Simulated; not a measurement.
# BaF8B2, r2SCAN: a self-consistent calculation at fixed positions

Program: an electronic-structure code (development build), plane waves with its own PAW datasets. The cell is strained, with displaced atoms. It was generated, and needn't be a real material.

## Input

Lengths are in Å, energies in eV and positions fractional. Keys for the starting density, mixing and convergence are left out.

```yaml
crystal:
  lattice:
    - [-0.104719, 5.168868, -0.078265]
    - [6.510356, -2.715117, 0.159492]
    - [1.744978, 0.031976, -4.066067]
  atoms:
    - { symbol: Ba, position: [0.990756, 0.989512, 0.989345] }
    - { symbol: F, position: [0.607799, 0.198823, 0.063674] }
    - { symbol: F, position: [0.405917, 0.818438, 0.919553] }
    - { symbol: F, position: [0.767555, 0.562843, 0.136012] }
    - { symbol: F, position: [0.238219, 0.456084, 0.842666] }
    - { symbol: F, position: [0.366573, 0.229719, 0.460212] }
    - { symbol: F, position: [0.145826, 0.758982, 0.531961] }
    - { symbol: F, position: [0.620404, 0.751918, 0.523351] }
    - { symbol: F, position: [0.832801, 0.219741, 0.478764] }
    - { symbol: B, position: [0.656066, 0.308433, 0.281964] }
    - { symbol: B, position: [0.33751, 0.697634, 0.730181] }
kpoints:
  mp_grid: { grid: [4, 3, 5], shift: [0.5, 0.5, 0.0] }
magnetization:
  spin_polarized: false
scf:
  occupations: { method: fermi_dirac, width: 0.1342 }
  lower_state_search: "off"
hamiltonian:
  pseudopotentials: { kind: paw }
  xc: r2scan
basis:
  ecutwfc: 500
```

## Result

- Free energy: -12769.5368 eV per cell, -1160.8670 eV per atom (its zero depends on the PAW datasets)
- Energy extrapolated to zero smearing: -12769.5368 eV per cell
- Valence electrons: 72
- k-points at the start of the run: 30
- Spin: not polarised

Electrons near each atom are the smooth valence density's integral over a sphere (radii in Å: Ba 1.40, F 0.96, B 1.15). The spheres may overlap, only waves up to 11 Å⁻¹ are summed, and the values aren't ionic charges.

| Atom | Electrons |
|---|---|
| Ba 1 | 7.31 |
| F 2 | 6.86 |
| F 3 | 6.90 |
| F 4 | 6.79 |
| F 5 | 6.82 |
| F 6 | 6.83 |
| F 7 | 6.84 |
| F 8 | 6.80 |
| F 9 | 6.83 |
| B 10 | 5.03 |
| B 11 | 5.41 |

Long-wave Fourier components of the smooth valence density, as its integral over the cell times exp(-iG·r), in electrons:

| h k l | d, Å | Re | Im |
|---|---|---|---|
| 0 1 0 | 5.977 | 0.46 | 1.15 |
| 1 -1 0 | 4.828 | -4.99 | -0.25 |
| 1 0 0 | 4.657 | -6.92 | 0.85 |
| 0 1 1 | 4.199 | -9.03 | 0.28 |
| 0 0 1 | 4.096 | -1.07 | 1.26 |
| 1 0 1 | 3.384 | 12.4 | 1.36 |
| 1 -1 -1 | 3.334 | 12.2 | 0.46 |
| 1 -2 0 | 3.233 | 2.49 | -0.81 |
| 1 1 0 | 3.082 | 5.22 | 1.04 |
| 0 2 1 | 3.017 | 14.5 | 3.91 |
| 1 -2 -1 | 2.989 | -1.23 | 0.17 |
| 0 2 0 | 2.988 | -18.9 | -2.32 |
| 1 -1 1 | 2.949 | -14.9 | -1.87 |
| 1 1 1 | 2.940 | -0.97 | 0.83 |

This state isn't known to be the ground state.
